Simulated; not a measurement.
# Br2Ag2, PBE: a self-consistent calculation at fixed positions

Program: an electronic-structure code (development build), plane waves with its own PAW datasets. The cell is strained, with displaced atoms. It was generated, and needn't be a real material.

## Input

Lengths are in Å, energies in eV and positions fractional. Keys for the starting density, mixing and convergence are left out.

```yaml
crystal:
  lattice:
    - [-2.875111, 5.914294, 2.975948]
    - [2.988161, 0.063579, 2.96184]
    - [2.897892, 2.891614, 0.153848]
  atoms:
    - { symbol: Br, position: [0.242939, 0.629594, 0.586061] }
    - { symbol: Br, position: [0.745139, 0.242076, 0.473359] }
    - { symbol: Ag, position: [0.970509, 0.956322, 0.978574] }
    - { symbol: Ag, position: [0.491475, 0.387519, 0.120511] }
kpoints:
  mp_grid: { grid: [3, 5, 6], shift: [0.5, 0.5, 0.5] }
magnetization:
  spin_polarized: false
scf:
  occupations: { method: fermi_dirac, width: 0.1175 }
  lower_state_search: "off"
hamiltonian:
  pseudopotentials: { kind: paw }
  xc: pbe
basis:
  ecutwfc: 420
```

## Result

- Free energy: -20748.5646 eV per cell, -5187.1412 eV per atom (its zero depends on the PAW datasets)
- Energy extrapolated to zero smearing: -20748.5644 eV per cell
- Valence electrons: 52
- k-points at the start of the run: 45
- Spin: not polarised

Electrons near each atom are the smooth valence density's integral over a sphere (radii in Å: Br 1.40, Ag 1.40). The spheres may overlap, only waves up to 11 Å⁻¹ are summed, and the values aren't ionic charges.

| Atom | Electrons |
|---|---|
| Br 1 | 6.06 |
| Br 2 | 6.13 |
| Ag 3 | 17.89 |
| Ag 4 | 17.91 |

Long-wave Fourier components of the smooth valence density, as its integral over the cell times exp(-iG·r), in electrons:

| h k l | d, Å | Re | Im |
|---|---|---|---|
| 1 0 0 | 6.738 | -0.19 | 2.24 |
| 0 1 1 | 3.563 | -1.14 | 6.29 |
| 0 1 0 | 3.481 | 0.51 | -6.22 |
| 1 1 1 | 3.458 | 18.4 | 5.98 |
| 1 0 1 | 3.421 | 4.95 | 12.9 |
| 2 0 0 | 3.369 | 19.4 | 5.88 |
| 1 -1 0 | 3.358 | 18.3 | -7.18 |
| 0 0 1 | 3.221 | 16.9 | -6.23 |
| 1 -1 -1 | 2.912 | 29.6 | -2.41 |
| 2 0 1 | 2.905 | 25.6 | -2.06 |
| 1 1 0 | 2.882 | 24.4 | 16.0 |
| 2 1 1 | 2.747 | -3.47 | 7.66 |
| 2 -1 0 | 2.683 | 3.40 | 7.21 |
| 1 0 -1 | 2.570 | 2.10 | -7.86 |

This state isn't known to be the ground state.
